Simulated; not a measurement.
# Pr3Ga3Mg3, PBE: a self-consistent calculation at fixed positions

Program: an electronic-structure code (development build), plane waves with its own PAW datasets. The cell matches entry 7222784 of the Crystallography Open Database, at 0.974 times its volume per atom.

## Input

Lengths are in Å, energies in eV and positions fractional. Keys for the starting density, mixing and convergence are left out.

```yaml
crystal:
  lattice:
    - [3.706531, 6.419895, 0.0]
    - [-3.706531, 6.419895, 0.0]
    - [0.0, 0.0, 4.491052]
  atoms:
    - { symbol: Pr, position: [0.4232, 0.5768, 0.0] }
    - { symbol: Pr, position: [0.5768, 0.0, 0.0] }
    - { symbol: Pr, position: [0.0, 0.4232, 0.0] }
    - { symbol: Ga, position: [0.0, 0.0, 0.0] }
    - { symbol: Ga, position: [0.3333, 0.3334, 0.5] }
    - { symbol: Ga, position: [0.6667, 0.6666, 0.5] }
    - { symbol: Mg, position: [0.7567, 0.2433, 0.5] }
    - { symbol: Mg, position: [0.2433, 0.0, 0.5] }
    - { symbol: Mg, position: [0.0, 0.7567, 0.5] }
kpoints:
  mp_grid: { grid: [3, 3, 4], shift: [0.0, 0.0, 0.0] }
magnetization:
  spin_polarized: false
scf:
  occupations: { method: fermi_dirac }
  lower_state_search: "off"
hamiltonian:
  pseudopotentials: { kind: paw }
  xc: pbe
basis:
  ecutwfc: 420
```

## Result

- Free energy: -37926.3632 eV per cell, -4214.0404 eV per atom (its zero depends on the PAW datasets)
- Energy extrapolated to zero smearing: -37925.6355 eV per cell
- Valence electrons: 108
- k-points at the start of the run: 12
- Spin: not polarised

Electrons near each atom are the smooth valence density's integral over a sphere (radii in Å: Pr 1.40, Ga 1.40, Mg 1.40). The spheres may overlap, only waves up to 11 Å⁻¹ are summed, and the values aren't ionic charges.

| Atom | Electrons |
|---|---|
| Pr 1 | 10.44 |
| Pr 2 | 10.44 |
| Pr 3 | 10.44 |
| Ga 4 | 12.06 |
| Ga 5 | 12.10 |
| Ga 6 | 12.10 |
| Mg 7 | 8.98 |
| Mg 8 | 8.97 |
| Mg 9 | 8.98 |

Long-wave Fourier components of the smooth valence density, as its integral over the cell times exp(-iG·r), in electrons:

| h k l | d, Å | Re | Im |
|---|---|---|---|
| 0 1 0 | 6.420 | 1.63 | 0.00 |
| 1 1 0 | 6.420 | 1.64 | 0.00 |
| 1 0 0 | 6.420 | 1.64 | 0.00 |
| 0 0 1 | 4.491 | -10.1 | 0.00 |
| 1 2 0 | 3.707 | 14.8 | -2.19 |
| 1 -1 0 | 3.707 | 14.8 | -2.19 |
| 2 1 0 | 3.707 | 14.8 | 2.19 |
| 0 1 1 | 3.680 | 6.30 | 0.00 |
| 0 1 -1 | 3.680 | 6.30 | 0.00 |
| 1 0 1 | 3.680 | 6.29 | 0.00 |
| 1 0 -1 | 3.680 | 6.29 | 0.00 |
| 1 1 1 | 3.680 | 6.29 | 0.00 |
| 1 1 -1 | 3.680 | 6.29 | 0.00 |
| 0 2 0 | 3.210 | 5.71 | 0.00 |

This state isn't known to be the ground state.
